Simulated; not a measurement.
# Rb3Au3Tl3, a composed functional: a self-consistent calculation at fixed positions

Program: an electronic-structure code (development build), plane waves with its own PAW datasets. The cell is a known structure type with other elements put in, at an estimated volume. It was generated, and needn't be a real material.

## Input

Lengths are in Å, energies in eV and positions fractional. Keys for the starting density, mixing and convergence are left out.

```yaml
crystal:
  lattice:
    - [4.279872, 7.412953, 0.0]
    - [-4.279872, 7.412953, 0.0]
    - [0.0, 0.0, 4.164469]
  atoms:
    - { symbol: Rb, position: [0.585, 0.415, 0.5] }
    - { symbol: Rb, position: [0.415, 0.0, 0.5] }
    - { symbol: Rb, position: [0.0, 0.585, 0.5] }
    - { symbol: Au, position: [0.0, 0.0, 0.5] }
    - { symbol: Tl, position: [0.245, 0.755, 0.0] }
    - { symbol: Tl, position: [0.755, 0.0, 0.0] }
    - { symbol: Tl, position: [0.0, 0.245, 0.0] }
    - { symbol: Au, position: [0.3333, 0.3334, 0.0] }
    - { symbol: Au, position: [0.6667, 0.6666, 0.0] }
kpoints:
  mp_grid: { grid: [3, 3, 4], shift: [0.0, 0.0, 0.5] }
magnetization:
  spin_polarized: false
scf:
  occupations: { method: fermi_dirac }
  lower_state_search: "off"
hamiltonian:
  pseudopotentials: { kind: paw }
  xc: { exchange: rpbe, correlation: none }
basis:
  ecutwfc: 420
```

## Result

- Free energy: -82739.1132 eV per cell, -9193.2348 eV per atom (its zero depends on the PAW datasets)
- Energy extrapolated to zero smearing: -82739.0329 eV per cell
- Valence electrons: 123
- k-points at the start of the run: 8
- Spin: not polarised

Electrons near each atom are the smooth valence density's integral over a sphere (radii in Å: Rb 1.40, Au 1.40, Tl 1.40). The spheres may overlap, only waves up to 11 Å⁻¹ are summed, and the values aren't ionic charges.

| Atom | Electrons |
|---|---|
| Rb 1 | 7.52 |
| Rb 2 | 7.52 |
| Rb 3 | 7.52 |
| Au 4 | 17.86 |
| Tl 5 | 11.29 |
| Tl 6 | 11.29 |
| Tl 7 | 11.29 |
| Au 8 | 17.82 |
| Au 9 | 17.82 |

Long-wave Fourier components of the smooth valence density, as its integral over the cell times exp(-iG·r), in electrons:

| h k l | d, Å | Re | Im |
|---|---|---|---|
| 0 1 0 | 7.413 | 6.66 | 0.00 |
| 1 0 0 | 7.413 | 6.68 | 0.00 |
| 1 1 0 | 7.413 | 6.68 | 0.00 |
| 1 -1 0 | 4.280 | 28.7 | 6.92 |
| 1 2 0 | 4.280 | 28.7 | 6.92 |
| 2 1 0 | 4.280 | 28.7 | -6.92 |
| 0 0 1 | 4.165 | 24.8 | 0.00 |
| 0 2 0 | 3.707 | 1.88 | 0.00 |
| 2 0 0 | 3.707 | 1.85 | 0.00 |
| 2 2 0 | 3.707 | 1.85 | 0.00 |
| 0 1 1 | 3.631 | -14.8 | 0.00 |
| 0 1 -1 | 3.631 | -14.8 | 0.00 |
| 1 0 1 | 3.631 | -14.8 | 0.00 |
| 1 0 -1 | 3.631 | -14.8 | 0.00 |

This state isn't known to be the ground state.
